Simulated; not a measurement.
# Ce2Os4, HSE06: a self-consistent calculation at fixed positions

Program: an electronic-structure code (development build), plane waves with its own PAW datasets. The cell is strained, with displaced atoms. It was generated, and needn't be a real material.

## Input

Lengths are in Å, energies in eV and positions fractional. Keys for the starting density, mixing and convergence are left out.

```yaml
crystal:
  lattice:
    - [0.019656, 3.78241, 3.83628]
    - [3.793715, 0.023088, 3.832848]
    - [3.795173, 3.780436, 0.02163]
  atoms:
    - { symbol: Ce, position: [0.005485, 0.003328, 0.999373] }
    - { symbol: Ce, position: [0.253699, 0.254862, 0.243645] }
    - { symbol: Os, position: [0.630253, 0.622806, 0.632207] }
    - { symbol: Os, position: [0.124154, 0.613269, 0.630935] }
    - { symbol: Os, position: [0.612694, 0.622461, 0.144181] }
    - { symbol: Os, position: [0.6315, 0.119291, 0.627696] }
kpoints:
  mp_grid: { grid: [3, 3, 3], shift: [0, 0, 0] }
magnetization:
  spin_polarized: false
scf:
  occupations: { method: fermi_dirac, width: 0.0325 }
hamiltonian:
  pseudopotentials: { kind: paw }
  xc: hse06
basis:
  ecutwfc: 420
```

## Result

The hybrid ran on the mesh above. Its free energy and density were then corrected to a 4×4×4 mesh, by adding the change that a PBE run showed between the two meshes.

- Free energy: -58701.3391 eV per cell, -9783.5565 eV per atom (its zero depends on the PAW datasets)
- Valence electrons: 88
- k-points at the start of the run: 14
- Spin: not polarised

Electrons near each atom are the smooth valence density's integral over a sphere (radii in Å: Ce 1.40, Os 1.40). The spheres may overlap, only waves up to 11 Å⁻¹ are summed, and the values aren't ionic charges.

| Atom | Electrons |
|---|---|
| Ce 1 | 9.39 |
| Ce 2 | 9.39 |
| Os 3 | 15.03 |
| Os 4 | 15.04 |
| Os 5 | 15.03 |
| Os 6 | 15.03 |

Long-wave Fourier components of the smooth valence density, as the integral over the cell of the density times exp(-iG·r), in electrons:

| h k l | d, Å | Re | Im |
|---|---|---|---|
| 1 1 1 | 4.404 | -9.22 | -10.7 |
| 1 0 0 | 4.374 | -9.92 | 9.51 |
| 0 0 1 | 4.371 | -9.70 | 9.71 |
| 0 1 0 | 4.368 | -10.6 | 9.04 |
| 0 1 1 | 3.784 | 1.01 | -0.23 |
| 1 0 1 | 3.770 | -0.68 | -0.27 |
| 1 2 1 | 2.696 | 6.93 | 0.72 |
| 2 1 1 | 2.693 | 6.97 | -0.13 |
| 1 0 -1 | 2.683 | 7.07 | -2.42 |
| 1 1 2 | 2.678 | 7.05 | 1.76 |
| 0 1 -1 | 2.676 | 6.90 | -0.53 |
| 1 -1 0 | 2.663 | 6.85 | 1.26 |
| 2 2 1 | 2.309 | 11.1 | -12.1 |
| 2 1 0 | 2.301 | 10.5 | 12.3 |

This state isn't known to be the ground state. Spin polarisation was switched off, and a magnetic state may lie much lower.
